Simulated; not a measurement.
# Cl2Ru2, PBEsol: a self-consistent calculation at fixed positions

Program: an electronic-structure code (development build), plane waves with its own PAW datasets. The cell is a known structure type with other elements put in, at an estimated volume. It was generated, and needn't be a real material.

## Input

Lengths are in Å, energies in eV and positions fractional. Keys for the starting density, mixing and convergence are left out.

```yaml
crystal:
  lattice:
    - [4.67827959, 0.0, 0.0]
    - [0.0, 4.67827959, 0.0]
    - [0.0, 0.0, 3.92532487]
  atoms:
    - { symbol: Cl, position: [0.0, 0.5, 0.5] }
    - { symbol: Cl, position: [0.5, 0.0, 0.5] }
    - { symbol: Ru, position: [0.0, 0.0, 0.0], spin: 2, spin_axis: [1.0, 0.0, 0.0] }
    - { symbol: Ru, position: [0.5, 0.5, 0.0], spin: 2, spin_axis: [1.0, 0.0, 0.0] }
kpoints:
  mp_grid: { grid: [4, 4, 5], shift: [0.0, 0.0, 0.0] }
magnetization:
  noncollinear: true
  spin_orbit: false
  spin_spiral: { q: [0.0, 0.0, 0.0] }
scf:
  occupations: { method: fermi_dirac }
hamiltonian:
  pseudopotentials: { kind: paw }
  xc: pbesol
basis:
  ecutwfc: 420
```

## Result

- Free energy: -13748.8390 eV per cell, -3437.2098 eV per atom (its zero depends on the PAW datasets)
- Energy extrapolated to zero smearing: -13748.7577 eV per cell
- Valence electrons: 46
- k-points at the start of the run: 18
- Spin: spinor wavefunctions

Electrons near each atom are the smooth valence density's integral over a sphere (radii in Å: Cl 1.28, Ru 1.40). The spheres may overlap, only waves up to 11 Å⁻¹ are summed, and the values aren't ionic charges. The spin moments are the program's own, under a smooth weight round each atom that overlaps its neighbours', so an atom can show some of a neighbour's spin and they needn't add up to the total. Each is in the spiral's frame at its atom.

| Atom | Electrons | Spin moment (x, y, z), μB |
|---|---|---|
| Cl 1 | 6.08 | 0.18, 0.00, 0.00 |
| Cl 2 | 6.08 | 0.18, 0.00, 0.00 |
| Ru 3 | 14.41 | 2.27, 0.00, 0.00 |
| Ru 4 | 14.41 | 2.27, 0.00, 0.00 |

Long-wave Fourier components of the smooth valence density, as its integral over the cell times exp(-iG·r), in electrons:

| h k l | d, Å | Re | Im |
|---|---|---|---|
| 0 0 1 | 3.925 | 14.0 | 0.00 |
| 1 1 0 | 3.308 | 12.9 | 0.00 |
| 1 -1 0 | 3.308 | 12.9 | 0.00 |
| 1 1 1 | 2.530 | 21.3 | 0.00 |
| 1 1 -1 | 2.530 | 21.3 | 0.00 |
| 1 -1 1 | 2.530 | 21.3 | 0.00 |
| 1 -1 -1 | 2.530 | 21.3 | 0.00 |
| 0 2 0 | 2.339 | 18.9 | 0.00 |
| 2 0 0 | 2.339 | 18.9 | 0.00 |
| 0 2 1 | 2.009 | 9.06 | 0.00 |
| 0 2 -1 | 2.009 | 9.06 | 0.00 |
| 2 0 1 | 2.009 | 9.06 | 0.00 |
| 2 0 -1 | 2.009 | 9.06 | 0.00 |
| 0 0 2 | 1.963 | 14.2 | 0.00 |

This state isn't known to be the ground state.
